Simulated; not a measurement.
# Rb3Cl6Sc, Hartree-Fock: a self-consistent calculation at fixed positions

Program: an electronic-structure code (development build), plane waves with its own PAW datasets. The cell matches entry 7700433 of the Crystallography Open Database, at 1.036 times its volume per atom.

## Input

Lengths are in Å, energies in eV and positions fractional. Keys for the starting density, mixing and convergence are left out.

```yaml
crystal:
  lattice:
    - [0.0, 5.407458, 5.407458]
    - [5.407458, 0.0, 5.407458]
    - [5.407458, 5.407458, 0.0]
  atoms:
    - { symbol: Rb, position: [0.25, 0.25, 0.25] }
    - { symbol: Rb, position: [0.75, 0.75, 0.75] }
    - { symbol: Rb, position: [0.5, 0.5, 0.5] }
    - { symbol: Cl, position: [0.2299, 0.7701, 0.7701] }
    - { symbol: Cl, position: [0.7701, 0.2299, 0.7701] }
    - { symbol: Cl, position: [0.7701, 0.2299, 0.2299] }
    - { symbol: Cl, position: [0.2299, 0.7701, 0.2299] }
    - { symbol: Cl, position: [0.7701, 0.7701, 0.2299] }
    - { symbol: Cl, position: [0.2299, 0.2299, 0.7701] }
    - { symbol: Sc, position: [0.0, 0.0, 0.0] }
kpoints:
  mp_grid: { grid: [2, 2, 2], shift: [0, 0, 0] }
magnetization:
  spin_polarized: false
scf:
  occupations: { method: gaussian, width: 0.0252 }
hamiltonian:
  pseudopotentials: { kind: paw }
  xc: hf
basis:
  ecutwfc: 420
```

## Result

The hybrid ran on the mesh above. Its free energy and density were then corrected to a 3×3×3 mesh, by adding the change that a PBE run showed between the two meshes.

- Free energy: -18209.3678 eV per cell, -1820.9368 eV per atom (its zero depends on the PAW datasets)
- Valence electrons: 80
- k-points at the start of the run: 3
- Spin: not polarised

Electrons near each atom are the smooth valence density's integral over a sphere (radii in Å: Rb 1.40, Cl 1.28, Sc 1.40). The spheres may overlap, only waves up to 11 Å⁻¹ are summed, and the values aren't ionic charges.

| Atom | Electrons |
|---|---|
| Rb 1 | 7.42 |
| Rb 2 | 7.42 |
| Rb 3 | 7.55 |
| Cl 4 | 6.32 |
| Cl 5 | 6.32 |
| Cl 6 | 6.32 |
| Cl 7 | 6.32 |
| Cl 8 | 6.32 |
| Cl 9 | 6.32 |
| Sc 10 | 9.28 |

Long-wave Fourier components of the smooth valence density, as its integral over the cell times exp(-iG·r), in electrons:

| h k l | d, Å | Re | Im |
|---|---|---|---|
| 0 0 1 | 6.244 | 6.45 | 0.00 |
| 0 1 0 | 6.244 | 6.45 | 0.00 |
| 1 0 0 | 6.244 | 6.45 | 0.00 |
| 1 1 1 | 6.244 | 6.45 | 0.00 |
| 0 1 1 | 5.407 | 14.0 | 0.00 |
| 1 0 1 | 5.407 | 14.0 | 0.00 |
| 1 1 0 | 5.407 | 14.0 | 0.00 |
| 0 1 -1 | 3.824 | 14.4 | 0.00 |
| 1 0 -1 | 3.824 | 14.4 | 0.00 |
| 1 1 2 | 3.824 | 14.4 | 0.00 |
| 1 -1 0 | 3.824 | 14.4 | 0.00 |
| 1 2 1 | 3.824 | 14.4 | 0.00 |
| 2 1 1 | 3.824 | 14.4 | 0.00 |
| 0 1 2 | 3.261 | 0.84 | 0.00 |

This state isn't known to be the ground state.
